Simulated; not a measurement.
# AgSbLi2, a composed functional: a self-consistent calculation at fixed positions

Program: an electronic-structure code (development build), plane waves with its own PAW datasets. The cell is a known structure type with other elements put in, at an estimated volume. It was generated, and needn't be a real material.

## Input

Lengths are in Å, energies in eV and positions fractional. Keys for the starting density, mixing and convergence are left out.

```yaml
crystal:
  lattice:
    - [0.0, 3.36307, 3.36307]
    - [3.36307, 0.0, 3.36307]
    - [3.36307, 3.36307, 0.0]
  atoms:
    - { symbol: Ag, position: [0.75, 0.75, 0.75] }
    - { symbol: Sb, position: [0.0, 0.0, 0.0] }
    - { symbol: Li, position: [0.5, 0.5, 0.5] }
    - { symbol: Li, position: [0.25, 0.25, 0.25] }
kpoints:
  mp_grid: { grid: [5, 5, 5], shift: [0.0, 0.0, 0.0] }
magnetization:
  spin_polarized: false
scf:
  occupations: { method: fermi_dirac }
  lower_state_search: "off"
hamiltonian:
  pseudopotentials: { kind: paw }
  xc:
    exchange: { pbe: { weight: 1.0, kappa: 0.942, mu: 0.1604 } }
    correlation: pbesol
basis:
  ecutwfc: 420
```

## Result

- Free energy: -14407.0206 eV per cell, -3601.7551 eV per atom (its zero depends on the PAW datasets)
- Energy extrapolated to zero smearing: -14407.0166 eV per cell
- Valence electrons: 40
- k-points at the start of the run: 10
- Spin: not polarised

Electrons near each atom are the smooth valence density's integral over a sphere (radii in Å: Ag 1.40, Sb 1.40, Li 1.40). The spheres may overlap, only waves up to 11 Å⁻¹ are summed, and the values aren't ionic charges.

| Atom | Electrons |
|---|---|
| Ag 1 | 18.06 |
| Sb 2 | 13.17 |
| Li 3 | 2.53 |
| Li 4 | 2.62 |

Long-wave Fourier components of the smooth valence density, as its integral over the cell times exp(-iG·r), in electrons:

| h k l | d, Å | Re | Im |
|---|---|---|---|
| 0 0 1 | 3.883 | 8.65 | 12.6 |
| 0 1 0 | 3.883 | 8.65 | 12.6 |
| 1 0 0 | 3.883 | 8.65 | 12.6 |
| 1 1 1 | 3.883 | 8.65 | -12.6 |
| 0 1 1 | 3.363 | -3.90 | 0.00 |
| 1 0 1 | 3.363 | -3.90 | 0.00 |
| 1 1 0 | 3.363 | -3.90 | 0.00 |
| 0 1 -1 | 2.378 | 20.6 | 0.00 |
| 1 0 -1 | 2.378 | 20.6 | 0.00 |
| 1 1 2 | 2.378 | 20.6 | 0.00 |
| 1 2 1 | 2.378 | 20.6 | 0.00 |
| 1 -1 0 | 2.378 | 20.6 | 0.00 |
| 2 1 1 | 2.378 | 20.6 | 0.00 |
| 0 1 2 | 2.028 | 4.40 | -6.99 |

This state isn't known to be the ground state.
